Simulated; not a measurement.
# Na2W2O6, PBE: a self-consistent calculation at fixed positions

Program: an electronic-structure code (development build), plane waves with its own PAW datasets. The cell is strained, with displaced atoms. It was generated, and needn't be a real material.

## Input

Lengths are in Å, energies in eV and positions fractional. Keys for the starting density, mixing and convergence are left out.

```yaml
crystal:
  lattice:
    - [7.577514, -0.207458, -0.032598]
    - [-0.103729, 3.848691, 0.009666]
    - [-0.016299, 0.009666, 3.801635]
  atoms:
    - { symbol: Na, position: [0.984358, 0.004955, 0.985084] }
    - { symbol: Na, position: [0.50243, 0.023249, 0.993723] }
    - { symbol: W, position: [0.236317, 0.507465, 0.497959] }
    - { symbol: W, position: [0.755939, 0.523712, 0.505971] }
    - { symbol: O, position: [0.256185, 0.493133, 0.990884] }
    - { symbol: O, position: [0.753799, 0.51643, 0.00055] }
    - { symbol: O, position: [0.998447, 0.501385, 0.489497] }
    - { symbol: O, position: [0.504854, 0.490186, 0.490763] }
    - { symbol: O, position: [0.241456, 0.99518, 0.500781] }
    - { symbol: O, position: [0.744354, 0.989345, 0.508216] }
kpoints:
  mp_grid: { grid: [3, 5, 5], shift: [0.0, 0.0, 0.0] }
magnetization:
  spin_polarized: false
scf:
  occupations: { method: cold, width: 0.295 }
  lower_state_search: "off"
hamiltonian:
  pseudopotentials: { kind: paw }
  xc: pbe
total_charge: 2
basis:
  ecutwfc: 420
```

## Result

- Free energy: -27174.4337 eV per cell, -2717.4434 eV per atom (its zero depends on the PAW datasets)
- Energy extrapolated to zero smearing: -27174.4337 eV per cell
- Valence electrons: 80
- k-points at the start of the run: 38
- Spin: not polarised

Electrons near each atom are the smooth valence density's integral over a sphere (radii in Å: Na 1.40, W 1.40, O 0.95). The spheres may overlap, only waves up to 11 Å⁻¹ are summed, and the values aren't ionic charges.

| Atom | Electrons |
|---|---|
| Na 1 | 8.24 |
| Na 2 | 8.21 |
| W 3 | 13.35 |
| W 4 | 13.57 |
| O 5 | 5.77 |
| O 6 | 5.80 |
| O 7 | 5.91 |
| O 8 | 5.71 |
| O 9 | 5.75 |
| O 10 | 5.79 |

Long-wave Fourier components of the smooth valence density, as its integral over the cell times exp(-iG·r), in electrons:

| h k l | d, Å | Re | Im |
|---|---|---|---|
| 1 0 0 | 7.569 | 1.40 | 1.24 |
| 0 1 0 | 3.844 | -13.1 | 1.01 |
| 0 0 1 | 3.801 | -13.0 | 1.14 |
| 2 0 0 | 3.784 | -12.9 | -0.14 |
| 1 -1 0 | 3.505 | 0.90 | -0.63 |
| 1 0 -1 | 3.409 | -0.81 | 0.26 |
| 1 0 1 | 3.386 | -1.58 | 0.91 |
| 1 1 0 | 3.355 | -2.43 | 1.87 |
| 2 -1 0 | 2.773 | 16.9 | 3.97 |
| 0 1 1 | 2.709 | 16.8 | -1.15 |
| 0 1 -1 | 2.697 | 16.7 | -3.53 |
| 2 0 -1 | 2.693 | 16.7 | 3.41 |
| 2 0 1 | 2.671 | 16.3 | 2.78 |
| 2 1 0 | 2.627 | 16.2 | -2.60 |

This state isn't known to be the ground state.
